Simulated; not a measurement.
# Pb2O7N2F2, r2SCAN: a self-consistent calculation at fixed positions

Program: an electronic-structure code (development build), plane waves with its own PAW datasets. The cell is strained, with displaced atoms. It was generated, and needn't be a real material.

## Input

Lengths are in Å, energies in eV and positions fractional. Keys for the starting density, mixing and convergence are left out.

```yaml
crystal:
  lattice:
    - [-5.155049, 0.036001, 0.020418]
    - [-0.019382, 0.082794, 5.064246]
    - [-0.06211, 7.391254, 2.659121]
  atoms:
    - { symbol: Pb, position: [0.012487, 0.120166, 0.731491] }
    - { symbol: Pb, position: [0.999626, 0.854206, 0.254323] }
    - { symbol: O, position: [0.513073, 0.247635, 0.775817] }
    - { symbol: O, position: [0.490512, 0.064526, 0.216235] }
    - { symbol: O, position: [0.295578, 0.676454, 0.626503] }
    - { symbol: O, position: [0.716929, 0.30722, 0.367299] }
    - { symbol: O, position: [0.70132, 0.664683, 0.64166] }
    - { symbol: O, position: [0.280913, 0.300392, 0.384115] }
    - { symbol: "N", position: [0.510142, 0.574942, 0.657979] }
    - { symbol: "N", position: [0.494815, 0.22557, 0.319674] }
    - { symbol: F, position: [0.737891, 0.769167, 0.010138] }
    - { symbol: F, position: [0.251783, 0.780922, 0.00015] }
    - { symbol: O, position: [0.004192, 0.284309, 0.000547] }
kpoints:
  mp_grid: { grid: [4, 4, 3], shift: [0.5, 0.5, 0.5] }
magnetization:
  spin_polarized: false
scf:
  occupations: { method: fermi_dirac }
  lower_state_search: "off"
hamiltonian:
  pseudopotentials: { kind: paw }
  xc: r2scan
basis:
  ecutwfc: 500
```

## Result

- Free energy: -30192.4017 eV per cell, -2322.4924 eV per atom (its zero depends on the PAW datasets)
- Energy extrapolated to zero smearing: -30192.2372 eV per cell
- Valence electrons: 94
- k-points at the start of the run: 24
- Spin: not polarised

Electrons near each atom are the smooth valence density's integral over a sphere (radii in Å: Pb 1.40, O 0.95, N 1.02, F 0.96). The spheres may overlap, only waves up to 11 Å⁻¹ are summed, and the values aren't ionic charges.

| Atom | Electrons |
|---|---|
| Pb 1 | 11.65 |
| Pb 2 | 11.70 |
| O 3 | 5.48 |
| O 4 | 5.75 |
| O 5 | 6.06 |
| O 6 | 5.81 |
| O 7 | 6.40 |
| O 8 | 5.83 |
| N 9 | 7.01 |
| N 10 | 6.01 |
| F 11 | 6.56 |
| F 12 | 6.58 |
| O 13 | 5.28 |

Long-wave Fourier components of the smooth valence density, as its integral over the cell times exp(-iG·r), in electrons:

| h k l | d, Å | Re | Im |
|---|---|---|---|
| 0 0 1 | 7.346 | -0.16 | -0.36 |
| 1 0 0 | 5.155 | 2.11 | -0.82 |
| 0 1 1 | 4.836 | 8.32 | 0.11 |
| 0 1 0 | 4.737 | 8.11 | -1.80 |
| 1 0 1 | 4.247 | 8.52 | -0.09 |
| 1 0 -1 | 4.192 | 7.93 | 1.40 |
| 0 0 2 | 3.673 | -14.0 | -3.16 |
| 0 1 2 | 3.580 | 7.71 | 14.1 |
| 1 1 1 | 3.548 | 11.7 | 4.69 |
| 1 -1 -1 | 3.506 | 10.7 | -5.01 |
| 1 1 0 | 3.492 | 9.72 | 1.82 |
| 1 -1 0 | 3.484 | 10.5 | -5.35 |
| 0 1 -1 | 3.462 | 8.29 | 15.0 |
| 1 0 2 | 3.011 | 1.05 | -1.05 |

This state isn't known to be the ground state.
